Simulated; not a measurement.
# Na2Mn2Cl6, RPBE: a self-consistent calculation at fixed positions

Program: an electronic-structure code (development build), plane waves with its own PAW datasets. The cell is strained, with displaced atoms. It was generated, and needn't be a real material.

## Input

Lengths are in Å, energies in eV and positions fractional. Keys for the starting density, mixing and convergence are left out.

```yaml
crystal:
  lattice:
    - [6.517729, -4.3e-05, -2.0e-06]
    - [-3.258902, 5.644499, -3.4e-05]
    - [-3.258879, 1.881476, 6.139874]
  atoms:
    - { symbol: Na, position: [0.123248, 0.854689, 0.455052] }
    - { symbol: Na, position: [0.851331, 0.187788, 0.553635] }
    - { symbol: Mn, position: [0.310135, 0.667614, 0.999983] }
    - { symbol: Mn, position: [0.654256, 0.343376, 0.99559] }
    - { symbol: Cl, position: [0.448168, 0.969523, 0.23712] }
    - { symbol: Cl, position: [0.056194, 0.304992, 0.209892] }
    - { symbol: Cl, position: [0.750589, 0.557336, 0.237363] }
    - { symbol: Cl, position: [0.526126, 0.03785, 0.788706] }
    - { symbol: Cl, position: [0.960909, 0.672809, 0.787182] }
    - { symbol: Cl, position: [0.31041, 0.424285, 0.792946] }
kpoints:
  mp_grid: { grid: [4, 4, 3], shift: [0.0, 0.0, 0.5] }
magnetization:
  spin_polarized: true
  magnetic_field: -269.93
scf:
  occupations: { method: cold, width: 0.0145 }
hamiltonian:
  pseudopotentials: { kind: paw }
  xc: rpbe
basis:
  ecutwfc: 420
```

## Result

- Free energy: -17297.1957 eV per cell, -1729.7196 eV per atom (its zero depends on the PAW datasets)
- Energy extrapolated to zero smearing: -17297.1957 eV per cell
- Valence electrons: 90
- k-points at the start of the run: 26
- Spin: collinear
- Total spin moment of the cell: about -10.0 μB

Electrons near each atom are the smooth valence density's integral over a sphere (radii in Å: Na 1.40, Mn 1.40, Cl 1.28). The spheres may overlap, only waves up to 11 Å⁻¹ are summed, and the values aren't ionic charges. The spin moments are the program's own, from other spheres that don't overlap.

| Atom | Electrons | Spin moment, μB |
|---|---|---|
| Na 1 | 8.30 | -0.01 |
| Na 2 | 8.25 | -0.01 |
| Mn 3 | 14.32 | -3.95 |
| Mn 4 | 14.26 | -4.09 |
| Cl 5 | 6.29 | -0.08 |
| Cl 6 | 6.34 | -0.08 |
| Cl 7 | 6.32 | -0.07 |
| Cl 8 | 6.33 | -0.08 |
| Cl 9 | 6.45 | -0.10 |
| Cl 10 | 6.35 | -0.09 |

Long-wave Fourier components of the smooth valence density, as its integral over the cell times exp(-iG·r), in electrons:

| h k l | d, Å | Re | Im |
|---|---|---|---|
| 0 0 1 | 6.140 | 18.3 | 0.37 |
| 1 -1 -1 | 5.397 | -6.56 | 0.08 |
| 0 1 0 | 5.397 | -9.65 | -1.78 |
| 1 0 0 | 5.397 | -4.11 | -1.64 |
| 1 -1 0 | 4.813 | -23.5 | -5.45 |
| 1 0 -1 | 4.813 | -21.8 | -0.90 |
| 0 1 1 | 4.812 | -20.1 | -0.59 |
| 0 1 -1 | 3.568 | -20.7 | 1.32 |
| 1 -1 -2 | 3.568 | -20.1 | -1.63 |
| 1 0 1 | 3.568 | -18.8 | -4.33 |
| 1 -2 -1 | 3.259 | 28.5 | 8.72 |
| 2 -1 -1 | 3.259 | 21.6 | 12.3 |
| 1 1 0 | 3.259 | 20.8 | 0.70 |
| 1 -1 1 | 3.085 | -9.45 | -0.66 |

This state isn't known to be the ground state.
